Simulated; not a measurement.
# Hf2Ge2O8, a composed functional: a self-consistent calculation at fixed positions

Program: an electronic-structure code (development build), plane waves with its own PAW datasets. The cell is a known structure type with other elements put in, then strained and with its atoms displaced. It was generated, and needn't be a real material.

## Input

Lengths are in Å, energies in eV and positions fractional. Keys for the starting density, mixing and convergence are left out.

```yaml
crystal:
  lattice:
    - [-3.34646, 3.427088, 3.054707]
    - [3.347212, -3.367524, 2.989886]
    - [3.368981, 3.390045, -2.989057]
  atoms:
    - { symbol: Hf, position: [0.881487, 0.107572, 0.74281] }
    - { symbol: Hf, position: [0.141324, 0.878867, 0.260108] }
    - { symbol: Ge, position: [0.404911, 0.656347, 0.761673] }
    - { symbol: Ge, position: [0.628627, 0.382664, 0.241156] }
    - { symbol: O, position: [0.259697, 0.19885, 0.031373] }
    - { symbol: O, position: [0.179442, 0.613249, 0.928195] }
    - { symbol: O, position: [0.617673, 0.190147, 0.418137] }
    - { symbol: O, position: [0.168601, 0.236386, 0.567011] }
    - { symbol: O, position: [0.716114, 0.800563, 0.930261] }
    - { symbol: O, position: [0.815421, 0.739856, 0.45472] }
    - { symbol: O, position: [0.354755, 0.793897, 0.569005] }
    - { symbol: O, position: [0.80051, 0.352742, 0.058402] }
kpoints:
  mp_grid: { grid: [4, 4, 4], shift: [0.0, 0.5, 0.5] }
magnetization:
  spin_polarized: false
scf:
  occupations: { method: fermi_dirac }
  lower_state_search: "off"
hamiltonian:
  pseudopotentials: { kind: paw }
  xc:
    exchange: { pbe: { weight: 1.0, kappa: 1.216, mu: 0.1215 } }
    correlation: { pbe: { weight: 1.0, beta: 0.0418 } }
basis:
  ecutwfc: 420
```

## Result

- Free energy: -44210.8089 eV per cell, -3684.2341 eV per atom (its zero depends on the PAW datasets)
- Energy extrapolated to zero smearing: -44210.8089 eV per cell
- Valence electrons: 128
- k-points at the start of the run: 32
- Spin: not polarised

Electrons near each atom are the smooth valence density's integral over a sphere (radii in Å: Hf 1.40, Ge 1.40, O 0.95). The spheres may overlap, only waves up to 11 Å⁻¹ are summed, and the values aren't ionic charges.

| Atom | Electrons |
|---|---|
| Hf 1 | 24.21 |
| Hf 2 | 23.91 |
| Ge 3 | 17.07 |
| Ge 4 | 16.42 |
| O 5 | 5.83 |
| O 6 | 5.79 |
| O 7 | 5.85 |
| O 8 | 5.77 |
| O 9 | 6.11 |
| O 10 | 5.92 |
| O 11 | 6.00 |
| O 12 | 5.89 |

Long-wave Fourier components of the smooth valence density, as the integral over the cell of the density times exp(-iG·r), in electrons:

| h k l | d, Å | Re | Im |
|---|---|---|---|
| 0 0 1 | 4.800 | -0.45 | 2.03 |
| 1 -1 0 | 4.768 | 1.14 | 0.43 |
| 1 0 0 | 4.566 | 11.7 | -0.53 |
| 0 1 0 | 4.493 | 16.6 | 2.48 |
| 1 0 -1 | 4.492 | 10.0 | -1.21 |
| 0 1 -1 | 4.479 | -12.7 | -4.84 |
| 1 -1 1 | 3.408 | -63.4 | 7.19 |
| 1 -1 -1 | 3.358 | 62.1 | -3.54 |
| 1 1 -1 | 3.022 | -2.87 | 2.03 |
| 1 0 1 | 2.740 | -4.81 | 1.73 |
| 2 -1 0 | 2.728 | -1.27 | 3.68 |
| 0 1 1 | 2.711 | -5.25 | 0.90 |
| 0 1 -2 | 2.702 | -0.78 | -3.01 |
| 2 -1 -1 | 2.699 | -1.62 | -4.52 |

This state isn't known to be the ground state.
